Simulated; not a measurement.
# Sb2NdAu2, r2SCAN: a self-consistent calculation at fixed positions

Program: an electronic-structure code (development build), plane waves with its own PAW datasets. The cell is a known structure type with other elements put in, then strained and with its atoms displaced. It was generated, and needn't be a real material.

## Input

Lengths are in Å, energies in eV and positions fractional. Keys for the starting density, mixing and convergence are left out.

```yaml
crystal:
  lattice:
    - [-0.006057, 4.45313, 0.007405]
    - [4.447297, -0.006057, -0.002499]
    - [2.223502, 2.214998, -5.13283]
  atoms:
    - { symbol: Sb, position: [0.351473, 0.376701, 0.238475] }
    - { symbol: Sb, position: [0.57954, 0.609121, 0.767385] }
    - { symbol: Nd, position: [0.005598, 0.01123, 0.005152] }
    - { symbol: Au, position: [0.738084, 0.28281, 0.473957] }
    - { symbol: Au, position: [0.26417, 0.722241, 0.526316] }
kpoints:
  mp_grid: { grid: [5, 5, 4], shift: [0.0, 0.0, 0.0] }
magnetization:
  spin_polarized: false
scf:
  occupations: { method: fermi_dirac }
  lower_state_search: standard
hamiltonian:
  pseudopotentials: { kind: paw }
  xc: r2scan
basis:
  ecutwfc: 500
```

## Result

- Free energy: -46666.8211 eV per cell, -9333.3642 eV per atom (its zero depends on the PAW datasets)
- Energy extrapolated to zero smearing: -46666.6434 eV per cell
- Valence electrons: 82
- k-points at the start of the run: 51
- Spin: not polarised

Electrons near each atom are the smooth valence density's integral over a sphere (radii in Å: Sb 1.40, Nd 1.40, Au 1.40). The spheres may overlap, only waves up to 11 Å⁻¹ are summed, and the values aren't ionic charges.

| Atom | Electrons |
|---|---|
| Sb 1 | 13.66 |
| Sb 2 | 13.77 |
| Nd 3 | 11.61 |
| Au 4 | 18.26 |
| Au 5 | 18.32 |

Long-wave Fourier components of the smooth valence density, as its integral over the cell times exp(-iG·r), in electrons:

| h k l | d, Å | Re | Im |
|---|---|---|---|
| 0 0 1 | 5.135 | -18.8 | -0.34 |
| 1 0 0 | 4.091 | -9.57 | -3.88 |
| 0 1 1 | 4.083 | -6.42 | -1.37 |
| 1 0 1 | 4.081 | 0.45 | -3.82 |
| 0 1 0 | 4.079 | -12.9 | -1.29 |
| 1 -1 0 | 3.151 | 1.53 | 3.21 |
| 1 1 1 | 3.143 | 0.29 | 4.05 |
| 1 0 -1 | 2.719 | 13.2 | 2.17 |
| 0 1 2 | 2.714 | 18.6 | -0.77 |
| 0 1 -1 | 2.711 | 22.8 | 0.27 |
| 1 0 2 | 2.710 | 7.08 | 1.27 |
| 1 -1 -1 | 2.689 | 28.3 | 0.88 |
| 1 1 0 | 2.682 | 28.4 | -0.61 |
| 1 -1 1 | 2.682 | 25.9 | 0.32 |

This state isn't known to be the ground state.
